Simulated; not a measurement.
# Sn4Ga2Nb10, a composed functional: a self-consistent calculation at fixed positions

Program: an electronic-structure code (development build), plane waves with its own PAW datasets. The cell matches entry 2020043 of the Crystallography Open Database, at 1.039 times its volume per atom.

## Input

Lengths are in Å, energies in eV and positions fractional. Keys for the starting density, mixing and convergence are left out.

```yaml
crystal:
  lattice:
    - [0.0, 0.0, 5.243911]
    - [5.36141, -5.36141, 2.621955]
    - [5.36141, 5.36141, -2.621955]
  atoms:
    - { symbol: Sn, position: [0.668, 0.5, 0.836] }
    - { symbol: Sn, position: [0.168, 0.164, 0.5] }
    - { symbol: Sn, position: [0.332, 0.5, 0.164] }
    - { symbol: Sn, position: [0.832, 0.836, 0.5] }
    - { symbol: Ga, position: [0.25, 0.0, 0.0] }
    - { symbol: Ga, position: [0.75, 0.0, 0.0] }
    - { symbol: Nb, position: [0.75, 0.5, 0.5] }
    - { symbol: Nb, position: [0.25, 0.5, 0.5] }
    - { symbol: Nb, position: [0.2204, 0.852, 0.2928] }
    - { symbol: Nb, position: [0.0724, 0.7072, 0.852] }
    - { symbol: Nb, position: [0.7796, 0.148, 0.7072] }
    - { symbol: Nb, position: [0.9276, 0.2928, 0.148] }
    - { symbol: Nb, position: [0.2796, 0.2928, 0.852] }
    - { symbol: Nb, position: [0.4276, 0.852, 0.7072] }
    - { symbol: Nb, position: [0.7204, 0.7072, 0.148] }
    - { symbol: Nb, position: [0.5724, 0.148, 0.2928] }
kpoints:
  mp_grid: { grid: [4, 3, 3], shift: [0.0, 0.0, 0.0] }
magnetization:
  spin_polarized: false
scf:
  occupations: { method: gaussian, width: 0.0186 }
  lower_state_search: "off"
hamiltonian:
  pseudopotentials: { kind: paw }
  xc: { exchange: { rpbe: 0.65, b88: 0.35 }, correlation: pbesol }
basis:
  ecutwfc: 420
```

## Result

- Free energy: -77475.3879 eV per cell, -4842.2117 eV per atom (its zero depends on the PAW datasets)
- Energy extrapolated to zero smearing: -77475.3864 eV per cell
- Valence electrons: 212
- k-points at the start of the run: 14
- Spin: not polarised

Electrons near each atom are the smooth valence density's integral over a sphere (radii in Å: Sn 1.40, Ga 1.40, Nb 1.40). The spheres may overlap, only waves up to 11 Å⁻¹ are summed, and the values aren't ionic charges.

| Atom | Electrons |
|---|---|
| Sn 1 | 12.63 |
| Sn 2 | 12.63 |
| Sn 3 | 12.63 |
| Sn 4 | 12.63 |
| Ga 5 | 12.43 |
| Ga 6 | 12.43 |
| Nb 7 | 11.47 |
| Nb 8 | 11.47 |
| Nb 9 | 11.25 |
| Nb 10 | 11.25 |
| Nb 11 | 11.25 |
| Nb 12 | 11.25 |
| Nb 13 | 11.25 |
| Nb 14 | 11.25 |
| Nb 15 | 11.25 |
| Nb 16 | 11.25 |

Long-wave Fourier components of the smooth valence density, as its integral over the cell times exp(-iG·r), in electrons:

| h k l | d, Å | Re | Im |
|---|---|---|---|
| 0 0 1 | 7.582 | 4.21 | 0.00 |
| 0 1 0 | 7.582 | 4.21 | 0.00 |
| 0 1 1 | 5.361 | 6.76 | 0.00 |
| 0 1 -1 | 5.361 | 6.76 | 0.00 |
| 0 0 2 | 3.791 | 8.74 | 0.00 |
| 0 2 0 | 3.791 | 8.74 | 0.00 |
| 1 1 -2 | 3.539 | -8.06 | 0.00 |
| 1 2 -1 | 3.539 | 8.06 | 0.00 |
| 1 0 1 | 3.539 | -8.07 | 0.00 |
| 1 0 -2 | 3.539 | 8.07 | 0.00 |
| 1 1 1 | 3.539 | 8.06 | 0.00 |
| 1 2 0 | 3.539 | -8.07 | 0.00 |
| 1 -1 0 | 3.539 | 8.07 | 0.00 |
| 1 -1 -1 | 3.539 | -8.06 | 0.00 |

This state isn't known to be the ground state.
